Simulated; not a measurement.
# I2Sb2Mn2Se4, r2SCAN: a self-consistent calculation at fixed positions

Program: an electronic-structure code (development build), plane waves with its own PAW datasets. The cell is a crystal's, with a point defect. It was generated, and needn't be a real material.

## Input

Lengths are in Å, energies in eV and positions fractional. Keys for the starting density, mixing and convergence are left out.

```yaml
crystal:
  lattice:
    - [-0.085649, 4.059168, 0.064766]
    - [6.562789, -2.170911, 0.094947]
    - [0.026117, -0.166872, -10.426998]
  atoms:
    - { symbol: I, position: [0.424732, 0.781817, 0.878398] }
    - { symbol: I, position: [0.604839, 0.265413, 0.075959] }
    - { symbol: Sb, position: [0.239388, 0.576303, 0.28377] }
    - { symbol: Mn, position: [0.627615, 0.403219, 0.688056] }
    - { symbol: Se, position: [0.985522, 0.153157, 0.760552] }
    - { symbol: Se, position: [0.915329, 0.863662, 0.252697] }
    - { symbol: Se, position: [0.425363, 0.737642, 0.54225] }
    - { symbol: Se, position: [0.723056, 0.267498, 0.434548] }
    - { symbol: Mn, position: [0.030627, 0.970433, 0.497595] }
    - { symbol: Sb, position: [0.014961, 0.946203, 0.006144] }
kpoints:
  mp_grid: { grid: [5, 3, 2], shift: [0.5, 0.0, 0.5] }
magnetization:
  spin_polarized: false
scf:
  occupations: { method: fermi_dirac }
  lower_state_search: "off"
hamiltonian:
  pseudopotentials: { kind: paw }
  xc: r2scan
total_charge: -1
basis:
  ecutwfc: 500
```

## Result

- Free energy: -57759.7187 eV per cell, -5775.9719 eV per atom (its zero depends on the PAW datasets)
- Energy extrapolated to zero smearing: -57759.5436 eV per cell
- Valence electrons: 159
- k-points at the start of the run: 15
- Spin: not polarised

Electrons near each atom are the smooth valence density's integral over a sphere (radii in Å: I 1.40, Sb 1.40, Mn 1.40, Se 1.40). The spheres may overlap, only waves up to 11 Å⁻¹ are summed, and the values aren't ionic charges.

| Atom | Electrons |
|---|---|
| I 1 | 15.29 |
| I 2 | 15.20 |
| Sb 3 | 12.89 |
| Mn 4 | 13.85 |
| Se 5 | 14.96 |
| Se 6 | 15.09 |
| Se 7 | 14.97 |
| Se 8 | 14.92 |
| Mn 9 | 14.08 |
| Sb 10 | 13.25 |

Long-wave Fourier components of the smooth valence density, as its integral over the cell times exp(-iG·r), in electrons:

| h k l | d, Å | Re | Im |
|---|---|---|---|
| 0 0 1 | 10.421 | -11.1 | 0.40 |
| 0 1 0 | 6.516 | 19.7 | 3.63 |
| 0 1 -1 | 5.570 | -0.73 | -2.79 |
| 0 1 1 | 5.481 | 18.2 | 0.94 |
| 0 0 2 | 5.211 | 7.37 | 3.33 |
| 0 1 -2 | 4.106 | 32.0 | -4.10 |
| 0 1 2 | 4.034 | 7.43 | 9.43 |
| 1 -1 0 | 3.920 | 4.14 | 2.88 |
| 1 0 0 | 3.825 | 4.12 | 10.8 |
| 1 -1 -1 | 3.701 | 14.6 | -8.90 |
| 1 -1 1 | 3.638 | -7.43 | -4.61 |
| 1 0 -1 | 3.634 | -1.78 | 8.84 |
| 1 0 1 | 3.550 | -0.28 | -14.8 |
| 0 0 3 | 3.474 | -5.21 | -3.40 |

This state isn't known to be the ground state.
